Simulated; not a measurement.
# Er2BaO5, r2SCAN: a self-consistent calculation at fixed positions

Program: an electronic-structure code (development build), plane waves with its own PAW datasets. The cell is a crystal's, with a point defect. It was generated, and needn't be a real material.

## Input

Lengths are in Å, energies in eV and positions fractional. Keys for the starting density, mixing and convergence are left out.

```yaml
crystal:
  lattice:
    - [-0.013313, 5.594857, 0.065884]
    - [3.759967, -0.008695, 0.009116]
    - [1.859602, 2.728293, -5.472823]
  atoms:
    - { symbol: Er, position: [0.23554, 0.172728, 0.600274] }
    - { symbol: Er, position: [0.774513, 0.815252, 0.415525] }
    - { symbol: Ba, position: [0.450277, 0.934001, 0.03619] }
    - { symbol: O, position: [0.373939, 0.672321, 0.694071] }
    - { symbol: O, position: [0.961027, 0.636259, 0.688065] }
    - { symbol: O, position: [0.606883, 0.357276, 0.311944] }
    - { symbol: O, position: [0.069217, 0.31745, 0.329902] }
    - { symbol: O, position: [0.019191, 0.003279, 0.985627] }
kpoints:
  mp_grid: { grid: [4, 5, 3], shift: [0.0, 0.5, 0.5] }
magnetization:
  spin_polarized: false
scf:
  occupations: { method: fermi_dirac }
hamiltonian:
  pseudopotentials: { kind: paw }
  xc: r2scan
basis:
  ecutwfc: 500
```

## Result

- Free energy: -33007.6950 eV per cell, -4125.9619 eV per atom (its zero depends on the PAW datasets)
- Energy extrapolated to zero smearing: -33007.3939 eV per cell
- Valence electrons: 84
- k-points at the start of the run: 31
- Spin: not polarised

Electrons near each atom are the smooth valence density's integral over a sphere (radii in Å: Er 1.40, Ba 1.40, O 0.95). The spheres may overlap, only waves up to 11 Å⁻¹ are summed, and the values aren't ionic charges.

| Atom | Electrons |
|---|---|
| Er 1 | 20.45 |
| Er 2 | 20.10 |
| Ba 3 | 7.39 |
| O 4 | 5.73 |
| O 5 | 5.55 |
| O 6 | 5.71 |
| O 7 | 5.63 |
| O 8 | 5.55 |

Long-wave Fourier components of the smooth valence density, as its integral over the cell times exp(-iG·r), in electrons:

| h k l | d, Å | Re | Im |
|---|---|---|---|
| 0 0 1 | 5.509 | -28.0 | 0.82 |
| 1 0 0 | 5.036 | 6.13 | -4.30 |
| 1 0 1 | 4.941 | 17.5 | -0.40 |
| 0 1 0 | 3.564 | 12.0 | 1.92 |
| 0 1 1 | 3.553 | 2.48 | 1.37 |
| 1 -1 0 | 3.127 | 25.6 | -1.71 |
| 1 1 1 | 3.114 | 28.0 | -3.20 |
| 1 0 -1 | 3.104 | -21.9 | -3.35 |
| 1 0 2 | 3.038 | -25.8 | 4.74 |
| 2 0 1 | 2.797 | 16.8 | -1.38 |
| 0 0 2 | 2.755 | 6.13 | -0.70 |
| 1 1 0 | 2.731 | -19.3 | -3.30 |
| 1 -1 -1 | 2.730 | -23.3 | 1.97 |
| 1 -1 1 | 2.709 | -14.5 | -0.56 |

This state isn't known to be the ground state.
